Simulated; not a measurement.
# B4Rh5Ca2, a composed functional: a self-consistent calculation at fixed positions

Program: an electronic-structure code (development build), plane waves with its own PAW datasets. The cell is strained, with displaced atoms. It was generated, and needn't be a real material.

## Input

Lengths are in Å, energies in eV and positions fractional. Keys for the starting density, mixing and convergence are left out.

```yaml
crystal:
  lattice:
    - [-5.654377, -0.028284, -0.082402]
    - [2.911854, 0.001902, 5.570216]
    - [2.852383, 4.865981, 0.030589]
  atoms:
    - { symbol: B, position: [0.457401, 0.261589, 0.67321] }
    - { symbol: B, position: [0.796227, 0.262979, 0.307717] }
    - { symbol: B, position: [0.531828, 0.746116, 0.316922] }
    - { symbol: B, position: [0.206297, 0.751737, 0.675519] }
    - { symbol: Rh, position: [0.254488, 0.494846, 0.508771] }
    - { symbol: Rh, position: [0.747371, 0.498456, 0.505317] }
    - { symbol: Rh, position: [0.514674, 0.010315, 0.999998] }
    - { symbol: Ca, position: [0.112922, 0.261797, 0.982375] }
    - { symbol: Ca, position: [0.877561, 0.72109, 0.018092] }
    - { symbol: Rh, position: [0.986919, 0.978997, 0.502393] }
    - { symbol: Rh, position: [0.490678, 0.997867, 0.48812] }
kpoints:
  mp_grid: { grid: [4, 3, 4], shift: [0.0, 0.0, 0.5] }
magnetization:
  spin_polarized: false
scf:
  occupations: { method: methfessel_paxton, width: 0.0237 }
  lower_state_search: "off"
hamiltonian:
  pseudopotentials: { kind: paw }
  xc: { exchange: r2scan, correlation: pbe }
basis:
  ecutwfc: 500
```

## Result

- Free energy: -36349.9836 eV per cell, -3304.5440 eV per atom (its zero depends on the PAW datasets)
- Energy extrapolated to zero smearing: -36349.9835 eV per cell
- Valence electrons: 117
- k-points at the start of the run: 24
- Spin: not polarised

Electrons near each atom are the smooth valence density's integral over a sphere (radii in Å: B 1.15, Rh 1.40, Ca 1.40). The spheres may overlap, only waves up to 11 Å⁻¹ are summed, and the values aren't ionic charges.

| Atom | Electrons |
|---|---|
| B 1 | 3.09 |
| B 2 | 3.02 |
| B 3 | 3.07 |
| B 4 | 3.09 |
| Rh 5 | 16.72 |
| Rh 6 | 16.70 |
| Rh 7 | 16.75 |
| Ca 8 | 8.47 |
| Ca 9 | 8.48 |
| Rh 10 | 16.73 |
| Rh 11 | 16.59 |

Long-wave Fourier components of the smooth valence density, as its integral over the cell times exp(-iG·r), in electrons:

| h k l | d, Å | Re | Im |
|---|---|---|---|
| 0 1 0 | 5.527 | 12.2 | 0.46 |
| 0 0 1 | 4.852 | -30.8 | 0.23 |
| 1 -1 -1 | 4.524 | -8.10 | 0.11 |
| 1 -1 0 | 4.497 | -7.30 | -1.26 |
| 1 0 -1 | 4.446 | -6.84 | 0.28 |
| 1 0 0 | 4.405 | -6.33 | 1.76 |
| 0 1 -1 | 3.655 | 9.51 | -0.58 |
| 0 1 1 | 3.638 | 12.3 | -3.93 |
| 1 -2 -1 | 2.980 | -16.6 | 1.68 |
| 1 -2 0 | 2.977 | -19.6 | -1.69 |
| 1 1 -1 | 2.913 | -16.8 | -1.59 |
| 1 1 0 | 2.898 | -16.5 | 2.28 |
| 2 -1 -1 | 2.826 | -15.3 | -2.05 |
| 0 2 0 | 2.764 | 34.4 | 1.74 |

This state isn't known to be the ground state.
